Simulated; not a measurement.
# Sc2N2Br2, a composed functional: a self-consistent calculation at fixed positions

Program: an electronic-structure code (development build), plane waves with its own PAW datasets. The cell is a known structure type with other elements put in, then strained and with its atoms displaced. It was generated, and needn't be a real material.

## Input

Lengths are in Å, energies in eV and positions fractional. Keys for the starting density, mixing and convergence are left out.

```yaml
crystal:
  lattice:
    - [4.044437, 0.014491, -0.042094]
    - [0.012359, 3.449871, -0.051458]
    - [-0.089311, -0.128022, 8.808584]
  atoms:
    - { symbol: Sc, position: [0.02865, 0.481779, 0.080964] }
    - { symbol: Sc, position: [0.508714, 0.010643, 0.922416] }
    - { symbol: "N", position: [0.018232, 0.960544, 0.96971] }
    - { symbol: "N", position: [0.527785, 0.527166, 0.047682] }
    - { symbol: Br, position: [0.968594, 0.982952, 0.353249] }
    - { symbol: Br, position: [0.477084, 0.482692, 0.673253] }
kpoints:
  mp_grid: { grid: [5, 5, 2], shift: [0.0, 0.5, 0.0] }
magnetization:
  spin_polarized: false
scf:
  occupations: { method: fermi_dirac }
  lower_state_search: "off"
hamiltonian:
  pseudopotentials: { kind: paw }
  xc: { exchange: { pbe: 0.65, slater: 0.35 }, correlation: lda }
total_charge: -2
basis:
  ecutwfc: 420
```

## Result

- Free energy: -10588.3180 eV per cell, -1764.7197 eV per atom (its zero depends on the PAW datasets)
- Energy extrapolated to zero smearing: -10588.3180 eV per cell
- Valence electrons: 48
- k-points at the start of the run: 26
- Spin: not polarised

Electrons near each atom are the smooth valence density's integral over a sphere (radii in Å: Sc 1.40, N 1.02, Br 1.40). The spheres may overlap, only waves up to 11 Å⁻¹ are summed, and the values aren't ionic charges.

| Atom | Electrons |
|---|---|
| Sc 1 | 10.64 |
| Sc 2 | 10.49 |
| N 3 | 5.15 |
| N 4 | 5.11 |
| Br 5 | 6.26 |
| Br 6 | 6.29 |

Long-wave Fourier components of the smooth valence density, as its integral over the cell times exp(-iG·r), in electrons:

| h k l | d, Å | Re | Im |
|---|---|---|---|
| 0 0 1 | 8.804 | 20.5 | -0.17 |
| 0 0 2 | 4.402 | 12.8 | -0.34 |
| 1 0 0 | 4.044 | -0.12 | -0.48 |
| 1 0 -1 | 3.703 | -1.20 | 10.9 |
| 1 0 1 | 3.647 | 0.04 | -12.3 |
| 0 1 0 | 3.449 | -0.03 | 0.34 |
| 0 1 -1 | 3.244 | -0.80 | -2.23 |
| 0 1 1 | 3.180 | 0.12 | 3.06 |
| 1 0 -2 | 3.009 | 2.67 | 1.91 |
| 1 0 2 | 2.948 | -0.61 | -2.42 |
| 0 0 3 | 2.935 | 11.7 | -2.31 |
| 0 1 -2 | 2.754 | 1.97 | -16.7 |
| 0 1 2 | 2.677 | 0.51 | 17.5 |
| 1 1 0 | 2.633 | -0.89 | 1.61 |

This state isn't known to be the ground state.
